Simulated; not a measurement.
# KMgF3, a composed functional: a self-consistent calculation at fixed positions

Program: an electronic-structure code (development build), plane waves with its own PAW datasets. The cell matches entry 9006363 of the Crystallography Open Database, at 1.045 times its volume per atom.

## Input

Lengths are in Å, energies in eV and positions fractional. Keys for the starting density, mixing and convergence are left out.

```yaml
crystal:
  lattice:
    - [4.044544, 0.0, 0.0]
    - [0.0, 4.044544, 0.0]
    - [0.0, 0.0, 4.044544]
  atoms:
    - { symbol: K, position: [0.5, 0.5, 0.5] }
    - { symbol: Mg, position: [0.0, 0.0, 0.0] }
    - { symbol: F, position: [0.5, 0.0, 0.0] }
    - { symbol: F, position: [0.0, 0.5, 0.0] }
    - { symbol: F, position: [0.0, 0.0, 0.5] }
kpoints:
  mp_grid: { grid: [5, 5, 5], shift: [0.5, 0.5, 0.5] }
magnetization:
  spin_polarized: false
scf:
  occupations: { method: fermi_dirac }
  lower_state_search: "off"
hamiltonian:
  pseudopotentials: { kind: paw }
  xc: { exchange: r2scan, correlation: pbesol }
basis:
  ecutwfc: 500
```

## Result

- Free energy: -5917.3031 eV per cell, -1183.4606 eV per atom (its zero depends on the PAW datasets)
- Energy extrapolated to zero smearing: -5917.3031 eV per cell
- Valence electrons: 40
- k-points at the start of the run: 10
- Spin: not polarised

Electrons near each atom are the smooth valence density's integral over a sphere (radii in Å: K 1.40, Mg 1.40, F 0.96). The spheres may overlap, only waves up to 11 Å⁻¹ are summed, and the values aren't ionic charges.

| Atom | Electrons |
|---|---|
| K 1 | 7.84 |
| Mg 2 | 9.66 |
| F 3 | 6.79 |
| F 4 | 6.79 |
| F 5 | 6.79 |

Long-wave Fourier components of the smooth valence density, as its integral over the cell times exp(-iG·r), in electrons:

| h k l | d, Å | Re | Im |
|---|---|---|---|
| 0 0 1 | 4.045 | 7.84 | 0.00 |
| 0 1 0 | 4.045 | 7.84 | 0.00 |
| 1 0 0 | 4.045 | 7.84 | 0.00 |
| 0 1 1 | 2.860 | 6.33 | 0.00 |
| 0 1 -1 | 2.860 | 6.33 | 0.00 |
| 1 0 1 | 2.860 | 6.33 | 0.00 |
| 1 0 -1 | 2.860 | 6.33 | 0.00 |
| 1 1 0 | 2.860 | 6.33 | 0.00 |
| 1 -1 0 | 2.860 | 6.33 | 0.00 |
| 1 1 1 | 2.335 | -11.6 | 0.00 |
| 1 1 -1 | 2.335 | -11.6 | 0.00 |
| 1 -1 1 | 2.335 | -11.6 | 0.00 |
| 1 -1 -1 | 2.335 | -11.6 | 0.00 |
| 0 0 2 | 2.022 | 21.1 | 0.00 |

This state isn't known to be the ground state.
